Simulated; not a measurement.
# Y2Cl2O2, PBE: a self-consistent calculation at fixed positions

Program: an electronic-structure code (development build), plane waves with its own PAW datasets. The cell is a known structure type with other elements put in, at an estimated volume. It was generated, and needn't be a real material.

## Input

Lengths are in Å, energies in eV and positions fractional. Keys for the starting density, mixing and convergence are left out.

```yaml
crystal:
  lattice:
    - [4.180976, 0.0, 0.0]
    - [-2.090488, 3.620833, 0.0]
    - [-2.090488, 1.206944, 6.933427]
  atoms:
    - { symbol: "Y", position: [0.2412, 0.7588, 0.7236] }
    - { symbol: "Y", position: [0.7588, 0.2412, 0.2764] }
    - { symbol: Cl, position: [0.372, 0.628, 0.116] }
    - { symbol: Cl, position: [0.628, 0.372, 0.884] }
    - { symbol: O, position: [0.117, 0.883, 0.351] }
    - { symbol: O, position: [0.883, 0.117, 0.649] }
kpoints:
  mp_grid: { grid: [5, 5, 3], shift: [0.5, 0.5, 0.0] }
magnetization:
  spin_polarized: false
scf:
  occupations: { method: fermi_dirac }
  lower_state_search: "off"
hamiltonian:
  pseudopotentials: { kind: paw }
  xc: pbe
basis:
  ecutwfc: 420
```

## Result

- Free energy: -11001.6961 eV per cell, -1833.6160 eV per atom (its zero depends on the PAW datasets)
- Energy extrapolated to zero smearing: -11001.6961 eV per cell
- Valence electrons: 48
- k-points at the start of the run: 24
- Spin: not polarised

Electrons near each atom are the smooth valence density's integral over a sphere (radii in Å: Y 1.40, Cl 1.28, O 0.95). The spheres may overlap, only waves up to 11 Å⁻¹ are summed, and the values aren't ionic charges.

| Atom | Electrons |
|---|---|
| Y 1 | 8.80 |
| Y 2 | 8.80 |
| Cl 3 | 6.44 |
| Cl 4 | 6.44 |
| O 5 | 5.59 |
| O 6 | 5.59 |

Long-wave Fourier components of the smooth valence density, as its integral over the cell times exp(-iG·r), in electrons:

| h k l | d, Å | Re | Im |
|---|---|---|---|
| 0 0 1 | 6.933 | -0.74 | 0.00 |
| 0 1 0 | 3.567 | 2.18 | 0.00 |
| 1 0 0 | 3.567 | 2.18 | 0.00 |
| 1 -1 -1 | 3.567 | 2.18 | 0.00 |
| 0 0 2 | 3.467 | -13.5 | 0.00 |
| 0 1 1 | 3.420 | -11.2 | 0.00 |
| 1 0 -1 | 3.420 | -11.2 | 0.00 |
| 1 -1 0 | 3.420 | -11.2 | 0.00 |
| 0 1 -1 | 2.971 | -5.85 | 0.00 |
| 1 0 1 | 2.971 | -5.85 | 0.00 |
| 1 -1 -2 | 2.971 | -5.85 | 0.00 |
| 0 1 2 | 2.731 | -0.86 | 0.00 |
| 1 0 -2 | 2.731 | -0.86 | 0.00 |
| 1 -1 1 | 2.731 | -0.86 | 0.00 |

This state isn't known to be the ground state.
